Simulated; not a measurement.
# H4Cl4O6Cr2, a composed functional: a self-consistent calculation at fixed positions

Program: an electronic-structure code (development build), plane waves with its own PAW datasets. The cell is a known structure type with other elements put in, then strained and with its atoms displaced. It was generated, and needn't be a real material.

## Input

Lengths are in Å, energies in eV and positions fractional. Keys for the starting density, mixing and convergence are left out.

```yaml
crystal:
  lattice:
    - [9.447333, -0.098541, -0.250391]
    - [-0.04153, 3.939306, 0.045489]
    - [-0.187536, 0.08084, 7.129956]
  atoms:
    - { symbol: H, position: [0.119789, 0.234409, 0.037373] }
    - { symbol: H, position: [0.382971, 0.793979, 0.546234] }
    - { symbol: H, position: [0.87845, 0.219235, 0.046949] }
    - { symbol: H, position: [0.611392, 0.788664, 0.535505] }
    - { symbol: Cl, position: [0.246058, 0.227582, 0.190751] }
    - { symbol: Cl, position: [0.254648, 0.777466, 0.708441] }
    - { symbol: Cl, position: [0.751709, 0.248335, 0.203151] }
    - { symbol: Cl, position: [0.750411, 0.756385, 0.699063] }
    - { symbol: O, position: [0.99598, 0.74799, 0.211963] }
    - { symbol: O, position: [0.497822, 0.25276, 0.721028] }
    - { symbol: O, position: [0.003594, 0.295316, 0.490732] }
    - { symbol: O, position: [0.505921, 0.724862, 0.994514] }
    - { symbol: O, position: [0.996628, 0.254669, 0.924231] }
    - { symbol: O, position: [0.500075, 0.737635, 0.429894] }
    - { symbol: Cr, position: [0.004128, 0.324771, 0.247862] }
    - { symbol: Cr, position: [0.503369, 0.682084, 0.750089] }
kpoints:
  mp_grid: { grid: [2, 5, 3], shift: [0.0, 0.0, 0.5] }
magnetization:
  spin_polarized: false
scf:
  occupations: { method: fermi_dirac, width: 0.0617 }
  lower_state_search: "off"
hamiltonian:
  pseudopotentials: { kind: paw }
  xc:
    exchange: { pbe: { weight: 1.0, kappa: 0.637, mu: 0.1444 } }
    correlation: { pbe: { weight: 1.0, beta: 0.0348 } }
basis:
  ecutwfc: 420
```

## Result

- Free energy: -14419.5208 eV per cell, -901.2201 eV per atom (its zero depends on the PAW datasets)
- Energy extrapolated to zero smearing: -14419.4914 eV per cell
- Valence electrons: 96
- k-points at the start of the run: 16
- Spin: not polarised

Electrons near each atom are the smooth valence density's integral over a sphere (radii in Å: H 0.66, Cl 1.28, O 0.95, Cr 1.40). The spheres may overlap, only waves up to 11 Å⁻¹ are summed, and the values aren't ionic charges.

| Atom | Electrons |
|---|---|
| H 1 | 0.63 |
| H 2 | 0.57 |
| H 3 | 0.57 |
| H 4 | 0.65 |
| Cl 5 | 6.16 |
| Cl 6 | 6.11 |
| Cl 7 | 6.11 |
| Cl 8 | 6.11 |
| O 9 | 5.54 |
| O 10 | 5.52 |
| O 11 | 5.40 |
| O 12 | 5.38 |
| O 13 | 5.41 |
| O 14 | 5.47 |
| Cr 15 | 14.62 |
| Cr 16 | 14.50 |

Long-wave Fourier components of the smooth valence density, as its integral over the cell times exp(-iG·r), in electrons:

| h k l | d, Å | Re | Im |
|---|---|---|---|
| 1 0 0 | 9.436 | 0.00 | 0.23 |
| 0 0 1 | 7.121 | 0.91 | 0.30 |
| 1 0 -1 | 5.833 | 4.02 | 31.2 |
| 1 0 1 | 5.546 | 3.73 | -31.3 |
| 2 0 0 | 4.718 | 33.9 | -0.84 |
| 2 0 -1 | 4.032 | 0.37 | -0.05 |
| 0 1 0 | 3.938 | -9.98 | 0.28 |
| 2 0 1 | 3.841 | -0.63 | -0.06 |
| 1 -1 0 | 3.660 | -0.03 | 29.0 |
| 1 1 0 | 3.608 | -1.65 | -30.9 |
| 0 0 2 | 3.561 | -24.9 | -6.50 |
| 0 1 1 | 3.479 | -20.4 | -3.95 |
| 0 1 -1 | 3.414 | 21.2 | -5.43 |
| 1 0 -2 | 3.390 | 0.06 | 0.37 |

This state isn't known to be the ground state.
